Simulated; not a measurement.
# In2B6, r2SCAN: a self-consistent calculation at fixed positions

Program: an electronic-structure code (development build), plane waves with its own PAW datasets. The cell is a known structure type with other elements put in, at an estimated volume. It was generated, and needn't be a real material.

## Input

Lengths are in Å, energies in eV and positions fractional. Keys for the starting density, mixing and convergence are left out.

```yaml
crystal:
  lattice:
    - [2.395576, 4.141269, 0.0]
    - [2.395576, -4.141269, 0.0]
    - [1.569458, 0.0, -4.42931]
  atoms:
    - { symbol: In, position: [0.16643, 0.83357, 0.5] }
    - { symbol: In, position: [0.83357, 0.16643, 0.5] }
    - { symbol: B, position: [0.57835, 0.93139, 0.2605] }
    - { symbol: B, position: [0.06861, 0.42165, 0.7395] }
    - { symbol: B, position: [0.42165, 0.06861, 0.7395] }
    - { symbol: B, position: [0.93139, 0.57835, 0.2605] }
    - { symbol: B, position: [0.77688, 0.77688, 0.74341] }
    - { symbol: B, position: [0.22312, 0.22312, 0.25659] }
kpoints:
  mp_grid: { grid: [5, 5, 4], shift: [0.5, 0.5, 0.5] }
magnetization:
  spin_polarized: false
scf:
  occupations: { method: fermi_dirac }
  lower_state_search: "off"
hamiltonian:
  pseudopotentials: { kind: paw }
  xc: r2scan
basis:
  ecutwfc: 500
```

## Result

- Free energy: -12123.4129 eV per cell, -1515.4266 eV per atom (its zero depends on the PAW datasets)
- Energy extrapolated to zero smearing: -12123.3495 eV per cell
- Valence electrons: 44
- k-points at the start of the run: 30
- Spin: not polarised

Electrons near each atom are the smooth valence density's integral over a sphere (radii in Å: In 1.40, B 1.15). The spheres may overlap, only waves up to 11 Å⁻¹ are summed, and the values aren't ionic charges.

| Atom | Electrons |
|---|---|
| In 1 | 13.81 |
| In 2 | 13.81 |
| B 3 | 3.01 |
| B 4 | 3.01 |
| B 5 | 3.01 |
| B 6 | 3.01 |
| B 7 | 2.98 |
| B 8 | 2.98 |

Long-wave Fourier components of the smooth valence density, as its integral over the cell times exp(-iG·r), in electrons:

| h k l | d, Å | Re | Im |
|---|---|---|---|
| 0 0 1 | 4.429 | -20.3 | 0.00 |
| 1 -1 0 | 4.141 | -10.2 | 0.00 |
| 0 1 0 | 3.965 | 9.97 | 0.00 |
| 1 0 0 | 3.965 | 9.97 | 0.00 |
| 0 1 1 | 3.510 | -8.90 | 0.00 |
| 1 0 1 | 3.510 | -8.90 | 0.00 |
| 1 -1 1 | 3.025 | 7.64 | 0.00 |
| 1 -1 -1 | 3.025 | 7.64 | 0.00 |
| 0 1 -1 | 2.600 | -6.46 | 0.00 |
| 1 0 -1 | 2.600 | -6.46 | 0.00 |
| 1 -2 0 | 2.356 | -11.5 | 0.00 |
| 2 -1 0 | 2.356 | -11.5 | 0.00 |
| 1 1 1 | 2.355 | -11.7 | 0.00 |
| 1 1 0 | 2.258 | 7.05 | 0.00 |

This state isn't known to be the ground state.
